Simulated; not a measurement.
# SnMnCo2, PBE: a self-consistent calculation at fixed positions

Program: an electronic-structure code (development build), plane waves with its own PAW datasets. The cell is strained, with displaced atoms. It was generated, and needn't be a real material.

## Input

Lengths are in Å, energies in eV and positions fractional. Keys for the starting density, mixing and convergence are left out.

```yaml
crystal:
  lattice:
    - [-0.073804, 2.925694, 3.008918]
    - [2.970724, -0.053543, 2.988657]
    - [2.970409, 2.905118, -0.053228]
  atoms:
    - { symbol: Sn, position: [0.495293, 0.515121, 0.479349] }
    - { symbol: Mn, position: [0.940528, 0.052089, 0.987367] }
    - { symbol: Co, position: [0.206889, 0.234501, 0.279275] }
    - { symbol: Co, position: [0.798894, 0.770422, 0.736119] }
kpoints:
  mp_grid: { grid: [5, 5, 5], shift: [0.5, 0.5, 0.0] }
magnetization:
  spin_polarized: false
scf:
  occupations: { method: fermi_dirac }
  lower_state_search: "off"
hamiltonian:
  pseudopotentials: { kind: paw }
  xc: pbe
basis:
  ecutwfc: 420
```

## Result

- Free energy: -20173.9961 eV per cell, -5043.4990 eV per atom (its zero depends on the PAW datasets)
- Energy extrapolated to zero smearing: -20173.8242 eV per cell
- Valence electrons: 63
- k-points at the start of the run: 63
- Spin: not polarised

Electrons near each atom are the smooth valence density's integral over a sphere (radii in Å: Sn 1.40, Mn 1.40, Co 1.39). The spheres may overlap, only waves up to 11 Å⁻¹ are summed, and the values aren't ionic charges.

| Atom | Electrons |
|---|---|
| Sn 1 | 12.66 |
| Mn 2 | 14.67 |
| Co 3 | 16.96 |
| Co 4 | 17.00 |

Long-wave Fourier components of the smooth valence density, as the integral over the cell of the density times exp(-iG·r), in electrons:

| h k l | d, Å | Re | Im |
|---|---|---|---|
| 1 0 0 | 3.497 | 9.12 | 3.73 |
| 0 1 0 | 3.467 | 4.65 | -2.82 |
| 0 0 1 | 3.465 | -1.47 | -0.11 |
| 1 1 1 | 3.384 | -4.95 | 1.41 |
| 1 1 0 | 3.025 | -4.67 | 0.74 |
| 0 1 1 | 3.006 | -6.97 | -0.68 |
| 1 0 1 | 2.941 | -7.53 | 7.49 |
| 1 0 -1 | 2.159 | 31.9 | 2.33 |
| 1 -1 0 | 2.129 | 31.4 | 5.75 |
| 0 1 -1 | 2.121 | 32.2 | -3.73 |
| 1 2 1 | 2.106 | 31.7 | -3.56 |
| 2 1 1 | 2.097 | 29.1 | 2.56 |
| 1 1 2 | 2.076 | 32.3 | 0.08 |
| 1 -1 -1 | 1.833 | -4.47 | 3.75 |

This state isn't known to be the ground state. Spin polarisation was switched off, and a magnetic state may lie much lower.
